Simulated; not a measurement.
# NiLi2, PBE: a self-consistent calculation at fixed positions

Program: an electronic-structure code (development build), plane waves with its own PAW datasets. The cell is a known structure type with other elements put in, at an estimated volume. It was generated, and needn't be a real material.

## Input

Lengths are in Å, energies in eV and positions fractional. Keys for the starting density, mixing and convergence are left out.

```yaml
crystal:
  lattice:
    - [1.87498766, 1.08252585, 2.74901996]
    - [-1.87498766, 1.08252585, 2.74901996]
    - [0.0, -2.1650527, 2.74901996]
  atoms:
    - { symbol: Ni, position: [0.0, 0.0, 0.0], spin: 2, spin_axis: [1.0, 0.0, 0.0] }
    - { symbol: Li, position: [0.25, 0.25, 0.25] }
    - { symbol: Li, position: [0.75, 0.75, 0.75] }
kpoints:
  mp_grid: { grid: [6, 6, 6], shift: [0.5, 0.5, 0.5] }
magnetization:
  noncollinear: true
  spin_orbit: false
  spin_spiral: { q: [0.125, 0.0, 0.0] }
scf:
  occupations: { method: gaussian, width: 0.1493 }
hamiltonian:
  pseudopotentials: { kind: paw }
  xc: pbe
basis:
  ecutwfc: 420
```

## Result

- Free energy: -6247.0801 eV per cell, -2082.3600 eV per atom (its zero depends on the PAW datasets)
- Energy extrapolated to zero smearing: -6247.0760 eV per cell
- Valence electrons: 24
- k-points at the start of the run: 63
- Spin: spinor wavefunctions, with every site's spin moment under 0.01 μB

Electrons near each atom are the smooth valence density's integral over a sphere (radii in Å: Ni 1.38, Li 1.40). The spheres may overlap, only waves up to 11 Å⁻¹ are summed, and the values aren't ionic charges.

| Atom | Electrons |
|---|---|
| Ni 1 | 17.65 |
| Li 2 | 3.57 |
| Li 3 | 3.57 |

Long-wave Fourier components of the smooth valence density, as its integral over the cell times exp(-iG·r), in electrons:

| h k l | d, Å | Re | Im |
|---|---|---|---|
| 0 0 1 | 3.022 | 13.7 | 0.00 |
| 0 1 0 | 3.022 | 13.7 | 0.00 |
| 1 0 0 | 3.022 | 13.7 | 0.00 |
| 1 1 1 | 2.749 | 13.0 | 0.00 |
| 1 1 0 | 2.551 | 9.13 | 0.00 |
| 0 1 1 | 2.551 | 9.13 | 0.00 |
| 1 0 1 | 2.551 | 9.13 | 0.00 |
| 0 1 -1 | 1.875 | 12.8 | 0.00 |
| 1 0 -1 | 1.875 | 12.8 | 0.00 |
| 1 -1 0 | 1.875 | 12.8 | 0.00 |
| 1 2 1 | 1.741 | 12.0 | 0.00 |
| 1 1 2 | 1.741 | 12.0 | 0.00 |
| 2 1 1 | 1.741 | 12.0 | 0.00 |
| 1 1 -1 | 1.593 | 8.44 | 0.00 |

This state isn't known to be the ground state.
